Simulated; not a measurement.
# Si4Zn4Ir4Mo2Cl12K4, r2SCAN: a self-consistent calculation at fixed positions

Program: an electronic-structure code (development build), plane waves with its own PAW datasets. The cell is a stack of two films. It was generated, and needn't be a real material.

## Input

Lengths are in Å, energies in eV and positions fractional. Keys for the starting density, mixing and convergence are left out.

```yaml
crystal:
  lattice:
    - [6.571446, -0.021396, -0.104865]
    - [-0.022806, 7.139807, -0.012476]
    - [-0.229074, -0.025569, 14.609761]
  atoms:
    - { symbol: Si, position: [0.411987, 0.135335, 0.040427] }
    - { symbol: Si, position: [0.466535, 0.646404, 0.182988] }
    - { symbol: Si, position: [0.940354, 0.400952, 0.065823] }
    - { symbol: Si, position: [0.966549, 0.94012, 0.200081] }
    - { symbol: Zn, position: [0.668137, 0.860725, 0.048369] }
    - { symbol: Zn, position: [0.215097, 0.35154, 0.187702] }
    - { symbol: Zn, position: [0.164256, 0.679763, 0.051397] }
    - { symbol: Zn, position: [0.722672, 0.201651, 0.171451] }
    - { symbol: Ir, position: [0.049968, 0.099771, 0.046782] }
    - { symbol: Ir, position: [0.837622, 0.588354, 0.195486] }
    - { symbol: Ir, position: [0.560842, 0.483003, 0.059807] }
    - { symbol: Ir, position: [0.356082, 0.975522, 0.190868] }
    - { symbol: Mo, position: [0.658466, 0.80579, 0.550094] }
    - { symbol: Mo, position: [0.17351, 0.280333, 0.903098] }
    - { symbol: Cl, position: [0.2051, 0.308842, 0.364485] }
    - { symbol: Cl, position: [0.67254, 0.810367, 0.712943] }
    - { symbol: Cl, position: [0.924871, 0.542773, 0.552093] }
    - { symbol: Cl, position: [0.441889, 0.034991, 0.89216] }
    - { symbol: Cl, position: [0.6919, 0.783412, 0.375034] }
    - { symbol: Cl, position: [0.17914, 0.291839, 0.727009] }
    - { symbol: Cl, position: [0.454089, 0.03804, 0.533134] }
    - { symbol: Cl, position: [0.944855, 0.552796, 0.899225] }
    - { symbol: Cl, position: [0.92469, 0.035776, 0.535621] }
    - { symbol: Cl, position: [0.446354, 0.520566, 0.89799] }
    - { symbol: Cl, position: [0.47356, 0.556398, 0.531983] }
    - { symbol: Cl, position: [0.939076, 0.105928, 0.893674] }
    - { symbol: K, position: [0.690903, 0.325383, 0.340395] }
    - { symbol: K, position: [0.227866, 0.824951, 0.718426] }
    - { symbol: K, position: [0.180539, 0.796975, 0.36982] }
    - { symbol: K, position: [0.645728, 0.271539, 0.727116] }
kpoints:
  mp_grid: { grid: [3, 3, 2], shift: [0.5, 0.5, 0.5] }
magnetization:
  spin_polarized: false
scf:
  occupations: { method: fermi_dirac }
  lower_state_search: "off"
hamiltonian:
  pseudopotentials: { kind: paw }
  xc: r2scan
basis:
  ecutwfc: 500
```

## Result

- Free energy: -92779.1636 eV per cell, -3092.6388 eV per atom (its zero depends on the PAW datasets)
- Energy extrapolated to zero smearing: -92778.8093 eV per cell
- Valence electrons: 280
- k-points at the start of the run: 9
- Spin: not polarised

Electrons near each atom are the smooth valence density's integral over a sphere (radii in Å: Si 1.40, Zn 1.40, Ir 1.40, Mo 1.40, Cl 1.28, K 1.40). The spheres may overlap, only waves up to 11 Å⁻¹ are summed, and the values aren't ionic charges.

| Atom | Electrons |
|---|---|
| Si 1 | 3.56 |
| Si 2 | 3.63 |
| Si 3 | 3.75 |
| Si 4 | 3.19 |
| Zn 5 | 11.00 |
| Zn 6 | 11.10 |
| Zn 7 | 11.03 |
| Zn 8 | 11.29 |
| Ir 9 | 16.25 |
| Ir 10 | 15.95 |
| Ir 11 | 16.05 |
| Ir 12 | 15.88 |
| Mo 13 | 12.84 |
| Mo 14 | 13.12 |
| Cl 15 | 6.16 |
| Cl 16 | 6.28 |
| Cl 17 | 6.21 |
| Cl 18 | 6.31 |
| Cl 19 | 6.22 |
| Cl 20 | 6.22 |
| Cl 21 | 6.37 |
| Cl 22 | 6.24 |
| Cl 23 | 6.24 |
| Cl 24 | 6.29 |
| Cl 25 | 6.35 |
| Cl 26 | 6.75 |
| K 27 | 7.89 |
| K 28 | 7.80 |
| K 29 | 7.84 |
| K 30 | 7.80 |

Long-wave Fourier components of the smooth valence density, as its integral over the cell times exp(-iG·r), in electrons:

| h k l | d, Å | Re | Im |
|---|---|---|---|
| 0 0 1 | 14.604 | 53.0 | -38.2 |
| 0 0 2 | 7.302 | 16.7 | -43.3 |
| 0 1 0 | 7.140 | 0.73 | -3.95 |
| 1 0 0 | 6.569 | -5.68 | 2.43 |
| 0 1 -1 | 6.423 | -9.14 | -31.5 |
| 0 1 1 | 6.405 | -5.31 | -19.0 |
| 1 0 -1 | 6.063 | 6.46 | -17.2 |
| 1 0 1 | 5.921 | 17.1 | -18.8 |
| 0 1 -2 | 5.114 | -12.4 | 19.4 |
| 0 1 2 | 5.096 | 18.5 | 9.65 |
| 1 0 -2 | 4.962 | -17.8 | -4.36 |
| 0 0 3 | 4.868 | -19.4 | -3.54 |
| 1 -1 0 | 4.850 | 16.1 | 3.59 |
| 1 1 0 | 4.819 | -19.0 | -23.6 |

This state isn't known to be the ground state.
